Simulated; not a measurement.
# SnF4Cu2Zn, PBE: a self-consistent calculation at fixed positions

Program: an electronic-structure code (development build), plane waves with its own PAW datasets. The cell is a known structure type with other elements put in, then strained and with its atoms displaced. It was generated, and needn't be a real material.

## Input

Lengths are in Å, energies in eV and positions fractional. Keys for the starting density, mixing and convergence are left out.

```yaml
crystal:
  lattice:
    - [0.036206, 4.836454, 0.188705]
    - [4.774798, 0.036206, 0.03656]
    - [2.369066, 2.248265, -4.640233]
  atoms:
    - { symbol: Sn, position: [0.515034, 0.480353, 0.970819] }
    - { symbol: F, position: [0.612961, 0.619845, 0.247916] }
    - { symbol: F, position: [0.402558, 0.879083, 0.729268] }
    - { symbol: F, position: [0.120772, 0.090814, 0.281055] }
    - { symbol: F, position: [0.887307, 0.398213, 0.748279] }
    - { symbol: Cu, position: [0.782834, 0.219443, 0.472482] }
    - { symbol: Cu, position: [0.275468, 0.755204, 0.494492] }
    - { symbol: Zn, position: [0.016652, 0.980718, 0.034825] }
kpoints:
  mp_grid: { grid: [4, 4, 4], shift: [0.0, 0.0, 0.5] }
magnetization:
  spin_polarized: false
scf:
  occupations: { method: fermi_dirac }
  lower_state_search: "off"
hamiltonian:
  pseudopotentials: { kind: paw }
  xc: pbe
basis:
  ecutwfc: 420
```

## Result

- Free energy: -25821.3989 eV per cell, -3227.6749 eV per atom (its zero depends on the PAW datasets)
- Energy extrapolated to zero smearing: -25821.3826 eV per cell
- Valence electrons: 92
- k-points at the start of the run: 32
- Spin: not polarised

Electrons near each atom are the smooth valence density's integral over a sphere (radii in Å: Sn 1.40, F 0.96, Cu 1.40, Zn 1.40). The spheres may overlap, only waves up to 11 Å⁻¹ are summed, and the values aren't ionic charges.

| Atom | Electrons |
|---|---|
| Sn 1 | 12.50 |
| F 2 | 6.73 |
| F 3 | 6.77 |
| F 4 | 6.82 |
| F 5 | 6.77 |
| Cu 6 | 18.66 |
| Cu 7 | 18.85 |
| Zn 8 | 11.32 |

Long-wave Fourier components of the smooth valence density, as its integral over the cell times exp(-iG·r), in electrons:

| h k l | d, Å | Re | Im |
|---|---|---|---|
| 0 0 1 | 4.742 | -15.0 | -3.67 |
| 1 0 0 | 4.443 | -0.37 | 0.02 |
| 0 1 0 | 4.289 | 3.40 | 1.64 |
| 0 1 1 | 4.240 | -6.96 | -6.03 |
| 1 0 1 | 4.170 | -0.27 | -2.84 |
| 1 1 1 | 3.418 | -12.9 | -2.38 |
| 1 -1 0 | 3.370 | -12.0 | 3.60 |
| 1 1 0 | 2.864 | 43.9 | -23.1 |
| 1 -1 -1 | 2.806 | 42.0 | 7.59 |
| 1 0 -1 | 2.744 | -1.54 | 4.72 |
| 1 -1 1 | 2.691 | 40.6 | -28.0 |
| 1 1 2 | 2.690 | 41.6 | 22.5 |
| 0 1 -1 | 2.653 | -2.75 | 4.09 |
| 0 1 2 | 2.618 | 9.80 | -4.24 |

This state isn't known to be the ground state.
